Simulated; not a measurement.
# S2C2Tb2, r2SCAN: a self-consistent calculation at fixed positions

Program: an electronic-structure code (development build), plane waves with its own PAW datasets. The cell is a known structure type with other elements put in, then strained and with its atoms displaced. It was generated, and needn't be a real material.

## Input

Lengths are in Å, energies in eV and positions fractional. Keys for the starting density, mixing and convergence are left out.

```yaml
crystal:
  lattice:
    - [3.775482, -0.008953, 0.014784]
    - [-0.008953, 3.785501, -0.004146]
    - [0.026534, -0.00744, 6.782582]
  atoms:
    - { symbol: S, position: [0.246598, 0.273725, 0.644411] }
    - { symbol: S, position: [0.748531, 0.737322, 0.346591] }
    - { symbol: C, position: [0.755465, 0.248015, 0.002443] }
    - { symbol: C, position: [0.276209, 0.762634, 0.013632] }
    - { symbol: Tb, position: [0.233052, 0.246016, 0.235863] }
    - { symbol: Tb, position: [0.747057, 0.726504, 0.777371] }
kpoints:
  mp_grid: { grid: [5, 5, 3], shift: [0.0, 0.0, 0.0] }
magnetization:
  spin_polarized: false
scf:
  occupations: { method: fermi_dirac, width: 0.1226 }
  lower_state_search: standard
hamiltonian:
  pseudopotentials: { kind: paw }
  xc: r2scan
basis:
  ecutwfc: 500
```

## Result

- Free energy: -22217.8940 eV per cell, -3702.9823 eV per atom (its zero depends on the PAW datasets)
- Energy extrapolated to zero smearing: -22217.7888 eV per cell
- Valence electrons: 58
- k-points at the start of the run: 38
- Spin: not polarised

Electrons near each atom are the smooth valence density's integral over a sphere (radii in Å: S 1.32, C 1.06, Tb 1.40). The spheres may overlap, only waves up to 11 Å⁻¹ are summed, and the values aren't ionic charges.

| Atom | Electrons |
|---|---|
| S 1 | 5.39 |
| S 2 | 5.37 |
| C 3 | 3.39 |
| C 4 | 3.39 |
| Tb 5 | 16.99 |
| Tb 6 | 16.94 |

Long-wave Fourier components of the smooth valence density, as its integral over the cell times exp(-iG·r), in electrons:

| h k l | d, Å | Re | Im |
|---|---|---|---|
| 0 0 1 | 6.782 | 5.48 | -0.71 |
| 0 1 0 | 3.785 | -2.25 | -0.18 |
| 1 0 0 | 3.775 | 0.87 | 0.07 |
| 0 0 2 | 3.391 | -21.1 | 1.39 |
| 1 0 1 | 3.310 | -20.0 | -0.30 |
| 0 1 -1 | 3.308 | 19.7 | 3.44 |
| 0 1 1 | 3.302 | -18.9 | -1.24 |
| 1 0 -1 | 3.288 | 19.4 | 2.72 |
| 1 -1 0 | 2.679 | 21.1 | 0.01 |
| 1 1 0 | 2.667 | -20.9 | -3.64 |
| 1 0 2 | 2.533 | -10.1 | -0.15 |
| 0 1 -2 | 2.529 | 9.77 | 0.76 |
| 0 1 2 | 2.523 | -6.86 | -0.19 |
| 1 0 -2 | 2.513 | 7.72 | 0.56 |

This state isn't known to be the ground state.
